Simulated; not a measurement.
# Pt8Ba8, a composed functional: a self-consistent calculation at fixed positions

Program: an electronic-structure code (development build), plane waves with its own PAW datasets. The cell is a slab in vacuum. It was generated, and needn't be a real material.

## Input

Lengths are in Å, energies in eV and positions fractional. Keys for the starting density, mixing and convergence are left out.

```yaml
crystal:
  lattice:
    - [5.37587, 0.0, 0.0]
    - [0.017363, -5.016402, 0.0]
    - [0.0, 0.0, 33.22991372]
  atoms:
    - { symbol: Pt, position: [0.972811, 0.067168, 0.26631911] }
    - { symbol: Pt, position: [0.974445, 0.560508, 0.38382574] }
    - { symbol: Pt, position: [0.977223, 0.072326, 0.51965146] }
    - { symbol: Pt, position: [0.97808, 0.602647, 0.65437082] }
    - { symbol: Pt, position: [0.492404, 0.114131, 0.25579362] }
    - { symbol: Pt, position: [0.478389, 0.531487, 0.38431372] }
    - { symbol: Pt, position: [0.540656, 0.063935, 0.52380356] }
    - { symbol: Pt, position: [0.49721, 0.553161, 0.6543841] }
    - { symbol: Ba, position: [0.263555, 0.660816, 0.30184468] }
    - { symbol: Ba, position: [0.29204, 0.114364, 0.43627204] }
    - { symbol: Ba, position: [0.255342, 0.559148, 0.56095468] }
    - { symbol: Ba, position: [0.208375, 0.049265, 0.7045693] }
    - { symbol: Ba, position: [0.753716, 0.089779, 0.34517633] }
    - { symbol: Ba, position: [0.712643, 0.575229, 0.47651968] }
    - { symbol: Ba, position: [0.760666, 0.078409, 0.60825731] }
    - { symbol: Ba, position: [0.64493, 0.61129, 0.74420638] }
kpoints:
  mp_grid: { grid: [4, 4, 1], shift: [0.5, 0.5, 0.0] }
magnetization:
  spin_polarized: false
scf:
  occupations: { method: fermi_dirac }
  lower_state_search: "off"
hamiltonian:
  pseudopotentials: { kind: paw }
  xc: { exchange: { rpw86: 0.85, slater: 0.15 }, correlation: lyp }
efield:
  axis: 3
  dipole_correction: true
basis:
  ecutwfc: 420
```

## Result

- Free energy: -147824.4528 eV per cell, -9239.0283 eV per atom (its zero depends on the PAW datasets)
- Energy extrapolated to zero smearing: -147824.2909 eV per cell
- Valence electrons: 224
- k-points at the start of the run: 8
- Spin: not polarised

Electrons near each atom are the smooth valence density's integral over a sphere (radii in Å: Pt 1.40, Ba 1.40). The spheres may overlap, only waves up to 11 Å⁻¹ are summed, and the values aren't ionic charges.

| Atom | Electrons |
|---|---|
| Pt 1 | 16.91 |
| Pt 2 | 17.02 |
| Pt 3 | 17.15 |
| Pt 4 | 16.99 |
| Pt 5 | 16.81 |
| Pt 6 | 17.08 |
| Pt 7 | 17.21 |
| Pt 8 | 16.98 |
| Ba 9 | 7.48 |
| Ba 10 | 7.44 |
| Ba 11 | 7.42 |
| Ba 12 | 7.40 |
| Ba 13 | 7.52 |
| Ba 14 | 7.45 |
| Ba 15 | 7.44 |
| Ba 16 | 7.36 |

Long-wave Fourier components of the smooth valence density, as the integral over the cell of the density times exp(-iG·r), in electrons:

| h k l | d, Å | Re | Im |
|---|---|---|---|
| 0 0 1 | 33.230 | -133 | -18.7 |
| 0 0 2 | 16.615 | -13.7 | -0.12 |
| 0 0 3 | 11.077 | 42.2 | 19.4 |
| 0 0 4 | 8.307 | 10.3 | 0.03 |
| 0 0 5 | 6.646 | -22.4 | -16.3 |
| 0 0 6 | 5.538 | 4.56 | -20.1 |
| 1 0 0 | 5.376 | -5.91 | 8.94 |
| 1 0 1 | 5.307 | -1.76 | -8.03 |
| 1 0 -1 | 5.307 | 4.88 | -5.89 |
| 1 0 2 | 5.115 | 3.02 | 4.49 |
| 1 0 -2 | 5.115 | -0.70 | 4.61 |
| 0 1 0 | 5.016 | -0.52 | -3.85 |
| 0 1 1 | 4.960 | -13.8 | -22.5 |
| 0 1 -1 | 4.960 | 26.1 | 24.3 |

This state isn't known to be the ground state.
